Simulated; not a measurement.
# Te4Bi4Mn2, PBE: a self-consistent calculation at fixed positions

Program: an electronic-structure code (development build), plane waves with its own PAW datasets. The cell is a known structure type with other elements put in, then strained and with its atoms displaced. It was generated, and needn't be a real material.

## Input

Lengths are in Å, energies in eV and positions fractional. Keys for the starting density, mixing and convergence are left out.

```yaml
crystal:
  lattice:
    - [-0.115538, 0.048769, 6.421597]
    - [7.161718, 0.066764, -0.12662]
    - [3.70207, 6.601378, -3.223322]
  atoms:
    - { symbol: Te, position: [0.920045, 0.273832, 0.816203] }
    - { symbol: Te, position: [0.120488, 0.717866, 0.202928] }
    - { symbol: Te, position: [0.617406, 0.058461, 0.216473] }
    - { symbol: Te, position: [0.406726, 0.88675, 0.812009] }
    - { symbol: Bi, position: [0.142658, 0.21173, 0.223135] }
    - { symbol: Bi, position: [0.862224, 0.783327, 0.722231] }
    - { symbol: Bi, position: [0.354737, 0.450481, 0.716978] }
    - { symbol: Bi, position: [0.600828, 0.550219, 0.266026] }
    - { symbol: Mn, position: [0.274479, 0.017831, 0.982657] }
    - { symbol: Mn, position: [0.760318, 0.014743, 0.006634] }
kpoints:
  mp_grid: { grid: [3, 3, 3], shift: [0.0, 0.0, 0.0] }
magnetization:
  spin_polarized: false
scf:
  occupations: { method: fermi_dirac }
  lower_state_search: "off"
hamiltonian:
  pseudopotentials: { kind: paw }
  xc: pbe
basis:
  ecutwfc: 420
```

## Result

- Free energy: -85299.7479 eV per cell, -8529.9748 eV per atom (its zero depends on the PAW datasets)
- Energy extrapolated to zero smearing: -85299.5684 eV per cell
- Valence electrons: 154
- k-points at the start of the run: 14
- Spin: not polarised

Electrons near each atom are the smooth valence density's integral over a sphere (radii in Å: Te 1.40, Bi 1.40, Mn 1.40). The spheres may overlap, only waves up to 11 Å⁻¹ are summed, and the values aren't ionic charges.

| Atom | Electrons |
|---|---|
| Te 1 | 14.30 |
| Te 2 | 14.12 |
| Te 3 | 14.23 |
| Te 4 | 14.15 |
| Bi 5 | 12.72 |
| Bi 6 | 12.65 |
| Bi 7 | 12.68 |
| Bi 8 | 12.69 |
| Mn 9 | 14.97 |
| Mn 10 | 14.88 |

Long-wave Fourier components of the smooth valence density, as its integral over the cell times exp(-iG·r), in electrons:

| h k l | d, Å | Re | Im |
|---|---|---|---|
| 0 0 1 | 6.591 | 41.5 | -0.61 |
| 0 1 1 | 6.342 | 31.7 | -7.29 |
| 0 1 0 | 6.239 | 27.4 | 1.32 |
| 1 0 0 | 5.807 | -2.58 | -3.73 |
| 1 0 -1 | 5.735 | 1.45 | -6.04 |
| 1 -1 -1 | 4.866 | -6.30 | 3.47 |
| 1 1 0 | 4.695 | -2.75 | -0.23 |
| 1 -1 -2 | 3.917 | -0.86 | 4.20 |
| 1 -1 0 | 3.912 | -3.50 | 10.0 |
| 1 1 1 | 3.869 | 6.75 | -9.80 |
| 1 1 -1 | 3.781 | -9.51 | -4.06 |
| 0 1 2 | 3.777 | 29.9 | -2.09 |
| 0 1 -1 | 3.713 | 32.6 | -3.58 |
| 1 0 1 | 3.653 | 2.92 | 0.38 |

This state isn't known to be the ground state.
